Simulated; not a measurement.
# Ag6Sn2, PBE: a self-consistent calculation at fixed positions

Program: an electronic-structure code (development build), plane waves with its own PAW datasets. The cell is strained, with displaced atoms. It was generated, and needn't be a real material.

## Input

Lengths are in Å, energies in eV and positions fractional. Keys for the starting density, mixing and convergence are left out.

```yaml
crystal:
  lattice:
    - [5.86361, 0.013108, 0.036025]
    - [0.0105, 4.649888, 0.069631]
    - [0.031294, 0.075518, 5.223077]
  atoms:
    - { symbol: Ag, position: [0.014702, 0.22785, 0.673513] }
    - { symbol: Ag, position: [0.511363, 0.24951, 0.661251] }
    - { symbol: Ag, position: [0.500737, 0.743522, 0.333021] }
    - { symbol: Ag, position: [0.006667, 0.753059, 0.321707] }
    - { symbol: Ag, position: [0.276049, 0.756279, 0.82812] }
    - { symbol: Ag, position: [0.738086, 0.277317, 0.19207] }
    - { symbol: Sn, position: [0.249966, 0.25862, 0.163533] }
    - { symbol: Sn, position: [0.752884, 0.744345, 0.827974] }
kpoints:
  mp_grid: { grid: [3, 4, 4], shift: [0.5, 0.5, 0.5] }
magnetization:
  spin_polarized: false
scf:
  occupations: { method: fermi_dirac }
  lower_state_search: "off"
hamiltonian:
  pseudopotentials: { kind: paw }
  xc: pbe
basis:
  ecutwfc: 420
```

## Result

- Free energy: -57591.3890 eV per cell, -7198.9236 eV per atom (its zero depends on the PAW datasets)
- Energy extrapolated to zero smearing: -57591.3523 eV per cell
- Valence electrons: 142
- k-points at the start of the run: 24
- Spin: not polarised

Electrons near each atom are the smooth valence density's integral over a sphere (radii in Å: Ag 1.40, Sn 1.40). The spheres may overlap, only waves up to 11 Å⁻¹ are summed, and the values aren't ionic charges.

| Atom | Electrons |
|---|---|
| Ag 1 | 18.14 |
| Ag 2 | 18.19 |
| Ag 3 | 18.19 |
| Ag 4 | 18.14 |
| Ag 5 | 18.18 |
| Ag 6 | 18.18 |
| Sn 7 | 12.32 |
| Sn 8 | 12.31 |

Long-wave Fourier components of the smooth valence density, as its integral over the cell times exp(-iG·r), in electrons:

| h k l | d, Å | Re | Im |
|---|---|---|---|
| 1 0 0 | 5.863 | -3.84 | -0.81 |
| 0 0 1 | 5.221 | -6.79 | -1.09 |
| 0 1 0 | 4.648 | -1.15 | 0.36 |
| 1 0 1 | 3.923 | 9.75 | -2.65 |
| 1 0 -1 | 3.876 | -8.75 | -0.90 |
| 1 1 0 | 3.650 | 12.3 | -3.95 |
| 1 -1 0 | 3.635 | -6.57 | -2.06 |
| 0 1 1 | 3.524 | 5.88 | 6.90 |
| 0 1 -1 | 3.422 | -9.31 | -2.82 |
| 1 1 1 | 3.035 | 3.49 | -2.43 |
| 1 -1 -1 | 3.005 | 0.92 | -2.29 |
| 1 -1 1 | 2.962 | -7.33 | 1.98 |
| 1 1 -1 | 2.950 | -1.50 | -0.62 |
| 2 0 0 | 2.932 | 9.30 | -2.78 |

This state isn't known to be the ground state.
